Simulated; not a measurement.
# Li2S2H2, r2SCAN: a self-consistent calculation at fixed positions

Program: an electronic-structure code (development build), plane waves with its own PAW datasets. The cell matches entry 1532758 of the Crystallography Open Database, at 0.979 times its volume per atom.

## Input

Lengths are in Å, energies in eV and positions fractional. Keys for the starting density, mixing and convergence are left out.

```yaml
crystal:
  lattice:
    - [-6.11380261, 0.0, 0.0]
    - [0.0, -2.78954961, 2.73810202]
    - [0.0, 2.78954961, 2.73810202]
  atoms:
    - { symbol: Li, position: [0.5, 0.50166, 0.50166] }
    - { symbol: Li, position: [0.0, 0.50166, 0.50166] }
    - { symbol: S, position: [0.25, 0.47534, 0.99876] }
    - { symbol: S, position: [0.75, 0.99876, 0.47534] }
    - { symbol: H, position: [0.75, 0.98349, 0.13309] }
    - { symbol: H, position: [0.25, 0.13309, 0.98349] }
kpoints:
  mp_grid: { grid: [3, 5, 5], shift: [0.5, 0.0, 0.0] }
magnetization:
  spin_polarized: false
scf:
  occupations: { method: fermi_dirac }
  lower_state_search: "off"
hamiltonian:
  pseudopotentials: { kind: paw }
  xc: r2scan
basis:
  ecutwfc: 500
```

## Result

- Free energy: -2259.0080 eV per cell, -376.5013 eV per atom (its zero depends on the PAW datasets)
- Energy extrapolated to zero smearing: -2259.0080 eV per cell
- Valence electrons: 20
- k-points at the start of the run: 18
- Spin: not polarised

Electrons near each atom are the smooth valence density's integral over a sphere (radii in Å: Li 1.40, S 1.32, H 0.66). The spheres may overlap, only waves up to 11 Å⁻¹ are summed, and the values aren't ionic charges.

| Atom | Electrons |
|---|---|
| Li 1 | 2.78 |
| Li 2 | 2.78 |
| S 3 | 5.56 |
| S 4 | 5.56 |
| H 5 | 0.76 |
| H 6 | 0.76 |

Long-wave Fourier components of the smooth valence density, as its integral over the cell times exp(-iG·r), in electrons:

| h k l | d, Å | Re | Im |
|---|---|---|---|
| 0 0 1 | 3.908 | -3.10 | -1.01 |
| 0 1 0 | 3.908 | -3.10 | -1.01 |
| 1 0 1 | 3.293 | 1.10 | -6.40 |
| 1 0 -1 | 3.293 | -1.10 | -6.40 |
| 1 1 0 | 3.293 | -1.10 | 6.40 |
| 1 -1 0 | 3.293 | 1.10 | 6.40 |
| 2 0 0 | 3.057 | -2.80 | 0.00 |
| 0 1 -1 | 2.789 | -0.45 | 0.00 |
| 0 1 1 | 2.738 | -0.15 | -1.66 |
| 1 1 -1 | 2.538 | -1.49 | 0.00 |
| 1 -1 1 | 2.538 | 1.49 | 0.00 |
| 2 0 1 | 2.408 | -3.98 | 0.65 |
| 2 0 -1 | 2.408 | -3.98 | -0.65 |
| 2 1 0 | 2.408 | -3.98 | 0.65 |

This state isn't known to be the ground state.
